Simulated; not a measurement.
# As4KClO6, a composed functional: a self-consistent calculation at fixed positions

Program: an electronic-structure code (development build), plane waves with its own PAW datasets. The cell is strained, with displaced atoms. It was generated, and needn't be a real material.

## Input

Lengths are in Å, energies in eV and positions fractional. Keys for the starting density, mixing and convergence are left out.

```yaml
crystal:
  lattice:
    - [5.376326, -0.031629, -0.029004]
    - [-2.715555, 4.610142, 0.016371]
    - [-0.04911, 0.003654, 9.088787]
  atoms:
    - { symbol: As, position: [0.327233, 0.666986, 0.290666] }
    - { symbol: As, position: [0.682415, 0.342764, 0.2948] }
    - { symbol: As, position: [0.361121, 0.679844, 0.699697] }
    - { symbol: As, position: [0.660617, 0.334944, 0.703976] }
    - { symbol: K, position: [0.990878, 0.985904, 0.003824] }
    - { symbol: Cl, position: [0.00427, 0.001044, 0.494722] }
    - { symbol: O, position: [0.495311, 0.483503, 0.188124] }
    - { symbol: O, position: [0.99623, 0.496579, 0.190284] }
    - { symbol: O, position: [0.510304, 0.012555, 0.182559] }
    - { symbol: O, position: [0.501148, 0.498553, 0.813132] }
    - { symbol: O, position: [0.49476, 0.99606, 0.817529] }
    - { symbol: O, position: [0.013399, 0.504334, 0.817354] }
kpoints:
  mp_grid: { grid: [4, 4, 2], shift: [0.0, 0.0, 0.0] }
magnetization:
  spin_polarized: false
scf:
  occupations: { method: fermi_dirac }
  lower_state_search: "off"
hamiltonian:
  pseudopotentials: { kind: paw }
  xc:
    exchange: { pbe: { weight: 1.0, kappa: 0.513, mu: 0.1796 } }
    correlation: pbe
basis:
  ecutwfc: 420
```

## Result

- Free energy: -25299.2210 eV per cell, -2108.2684 eV per atom (its zero depends on the PAW datasets)
- Energy extrapolated to zero smearing: -25299.2210 eV per cell
- Valence electrons: 112
- k-points at the start of the run: 20
- Spin: not polarised

Electrons near each atom are the smooth valence density's integral over a sphere (radii in Å: As 1.40, K 1.40, Cl 1.28, O 0.95). The spheres may overlap, only waves up to 11 Å⁻¹ are summed, and the values aren't ionic charges.

| Atom | Electrons |
|---|---|
| As 1 | 14.79 |
| As 2 | 15.17 |
| As 3 | 14.74 |
| As 4 | 14.66 |
| K 5 | 7.77 |
| Cl 6 | 6.12 |
| O 7 | 5.71 |
| O 8 | 5.83 |
| O 9 | 5.71 |
| O 10 | 5.74 |
| O 11 | 5.71 |
| O 12 | 5.62 |

Long-wave Fourier components of the smooth valence density, as its integral over the cell times exp(-iG·r), in electrons:

| h k l | d, Å | Re | Im |
|---|---|---|---|
| 0 0 1 | 9.088 | -0.43 | -0.80 |
| 1 -1 0 | 4.664 | -22.3 | -0.42 |
| 1 0 0 | 4.616 | -23.6 | 1.28 |
| 0 1 0 | 4.594 | -22.7 | 0.59 |
| 0 0 2 | 4.544 | -50.2 | -0.87 |
| 1 -1 -1 | 4.166 | 4.15 | -2.29 |
| 1 -1 1 | 4.133 | 2.82 | 1.70 |
| 1 0 -1 | 4.131 | 4.00 | 3.51 |
| 0 1 1 | 4.101 | 3.07 | 1.13 |
| 1 0 1 | 4.101 | 4.15 | -3.52 |
| 0 1 -1 | 4.099 | 5.35 | -1.11 |
| 1 -1 -2 | 3.271 | 31.8 | 0.66 |
| 1 0 -2 | 3.253 | 33.0 | -3.14 |
| 1 -1 2 | 3.239 | 32.6 | -0.96 |

This state isn't known to be the ground state.
